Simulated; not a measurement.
# Ti2O4, a composed functional: a self-consistent calculation at fixed positions

Program: an electronic-structure code (development build), plane waves with its own PAW datasets. The cell is strained, with displaced atoms. It was generated, and needn't be a real material.

## Input

Lengths are in Å, energies in eV and positions fractional. Keys for the starting density, mixing and convergence are left out.

```yaml
crystal:
  lattice:
    - [4.591892, 0.000209, 0.05325]
    - [0.000209, 4.716388, -0.024652]
    - [0.034296, -0.015877, 3.00941]
  atoms:
    - { symbol: Ti, position: [0.99675, 0.991697, 0.989287], spin: 1.0 }
    - { symbol: Ti, position: [0.496054, 0.50174, 0.496217], spin: 1.0 }
    - { symbol: O, position: [0.307643, 0.300913, 0.009227] }
    - { symbol: O, position: [0.20058, 0.801853, 0.50379] }
    - { symbol: O, position: [0.693118, 0.687226, 0.996442] }
    - { symbol: O, position: [0.811185, 0.191064, 0.500326] }
kpoints:
  mp_grid: { grid: [2, 2, 4], shift: [0, 0, 0] }
magnetization:
  spin_polarized: true
scf:
  occupations: { method: methfessel_paxton, width: 0.0802 }
hamiltonian:
  pseudopotentials: { kind: paw }
  xc:
    exchange: pbe
    correlation: pbe
    exx: { coeff: 0.288, omega: 0.263 }
basis:
  ecutwfc: 420
```

## Result

The hybrid ran on the mesh above. Its free energy and density were then corrected to a 4×4×6 mesh, by adding the change that a PBE run showed between the two meshes.

- Free energy: -7275.4467 eV per cell, -1212.5744 eV per atom (its zero depends on the PAW datasets)
- Valence electrons: 48
- k-points at the start of the run: 12
- Spin: collinear, with every site's spin moment under 0.01 μB

Electrons near each atom are the smooth valence density's integral over a sphere (radii in Å: Ti 1.40, O 0.95). The spheres may overlap, only waves up to 11 Å⁻¹ are summed, and the values aren't ionic charges.

| Atom | Electrons |
|---|---|
| Ti 1 | 11.56 |
| Ti 2 | 11.63 |
| O 3 | 5.78 |
| O 4 | 5.80 |
| O 5 | 5.80 |
| O 6 | 5.78 |

Long-wave Fourier components of the smooth valence density, as its integral over the cell times exp(-iG·r), in electrons:

| h k l | d, Å | Re | Im |
|---|---|---|---|
| 0 1 0 | 4.716 | -0.11 | 0.50 |
| 1 0 0 | 4.591 | -0.13 | -0.17 |
| 1 1 0 | 3.290 | 17.3 | 0.26 |
| 1 -1 0 | 3.289 | 17.2 | 0.10 |
| 0 0 1 | 3.009 | -0.02 | 0.27 |
| 0 1 -1 | 2.549 | 7.06 | -0.55 |
| 1 0 1 | 2.543 | 6.40 | 1.05 |
| 0 1 1 | 2.525 | 6.17 | 0.72 |
| 1 0 -1 | 2.490 | 6.73 | -0.24 |
| 0 2 0 | 2.358 | 0.13 | -0.21 |
| 2 0 0 | 2.296 | 0.21 | 0.94 |
| 1 -1 1 | 2.247 | 12.6 | -0.94 |
| 1 1 1 | 2.231 | -12.2 | 0.66 |
| 1 1 -1 | 2.210 | -12.4 | -0.21 |

This state isn't known to be the ground state.
